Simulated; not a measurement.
# In8Ni2La2, r2SCAN: a self-consistent calculation at fixed positions

Program: an electronic-structure code (development build), plane waves with its own PAW datasets. The cell is a slab in vacuum. It was generated, and needn't be a real material.

## Input

Lengths are in Å, energies in eV and positions fractional. Keys for the starting density, mixing and convergence are left out.

```yaml
crystal:
  lattice:
    - [4.531857, 0.0, 0.0]
    - [-2.312037, -11.346399, 0.0]
    - [0.0, 0.0, 21.22000983]
  atoms:
    - { symbol: In, position: [0.481505, 0.976133, 0.40068139] }
    - { symbol: In, position: [0.240325, 0.7366, 0.53169589] }
    - { symbol: Ni, position: [0.037346, 0.091439, 0.59024862] }
    - { symbol: Ni, position: [0.730606, 0.398206, 0.49782557] }
    - { symbol: In, position: [0.572881, 0.135126, 0.51788377] }
    - { symbol: In, position: [0.267465, 0.491328, 0.44158495] }
    - { symbol: In, position: [0.191865, 0.349988, 0.55407052] }
    - { symbol: In, position: [0.542095, 0.952194, 0.59943468] }
    - { symbol: La, position: [0.86694, 0.688806, 0.41830277] }
    - { symbol: La, position: [0.117171, 0.216761, 0.40056532] }
    - { symbol: In, position: [0.004161, 0.959518, 0.51961492] }
    - { symbol: In, position: [0.713668, 0.54201, 0.56114698] }
kpoints:
  mp_grid: { grid: [4, 2, 1], shift: [0.5, 0.5, 0.0] }
magnetization:
  spin_polarized: false
scf:
  occupations: { method: fermi_dirac }
  lower_state_search: "off"
hamiltonian:
  pseudopotentials: { kind: paw }
  xc: r2scan
efield:
  axis: 3
  dipole_correction: true
  amplitude: -0.273
basis:
  ecutwfc: 500
```

## Result

- Free energy: -69110.2828 eV per cell, -5759.1902 eV per atom (its zero depends on the PAW datasets)
- Energy extrapolated to zero smearing: -69110.1559 eV per cell
- Valence electrons: 162
- k-points at the start of the run: 4
- Spin: not polarised

Electrons near each atom are the smooth valence density's integral over a sphere (radii in Å: In 1.40, Ni 1.38, La 1.40). The spheres may overlap, only waves up to 11 Å⁻¹ are summed, and the values aren't ionic charges.

| Atom | Electrons |
|---|---|
| In 1 | 11.35 |
| In 2 | 11.48 |
| Ni 3 | 17.76 |
| Ni 4 | 17.82 |
| In 5 | 11.54 |
| In 6 | 11.57 |
| In 7 | 11.49 |
| In 8 | 11.58 |
| La 9 | 8.16 |
| La 10 | 8.12 |
| In 11 | 11.82 |
| In 12 | 11.64 |

Long-wave Fourier components of the smooth valence density, as its integral over the cell times exp(-iG·r), in electrons:

| h k l | d, Å | Re | Im |
|---|---|---|---|
| 0 0 1 | 21.220 | -146 | 8.08 |
| 0 1 0 | 11.346 | 10.6 | -16.3 |
| 0 0 2 | 10.610 | 104 | -16.2 |
| 0 1 1 | 10.006 | -2.77 | 23.2 |
| 0 1 -1 | 10.006 | -8.61 | 6.85 |
| 0 1 2 | 7.750 | -11.7 | -25.7 |
| 0 1 -2 | 7.750 | -0.82 | 2.32 |
| 0 0 3 | 7.073 | -53.1 | 23.3 |
| 0 1 3 | 6.003 | 25.8 | 23.6 |
| 0 1 -3 | 6.003 | 12.0 | -8.32 |
| 0 2 0 | 5.673 | 32.7 | 0.36 |
| 0 2 1 | 5.481 | -26.5 | 4.53 |
| 0 2 -1 | 5.481 | -30.8 | -8.60 |
| 0 0 4 | 5.305 | 9.46 | -27.6 |

This state isn't known to be the ground state.
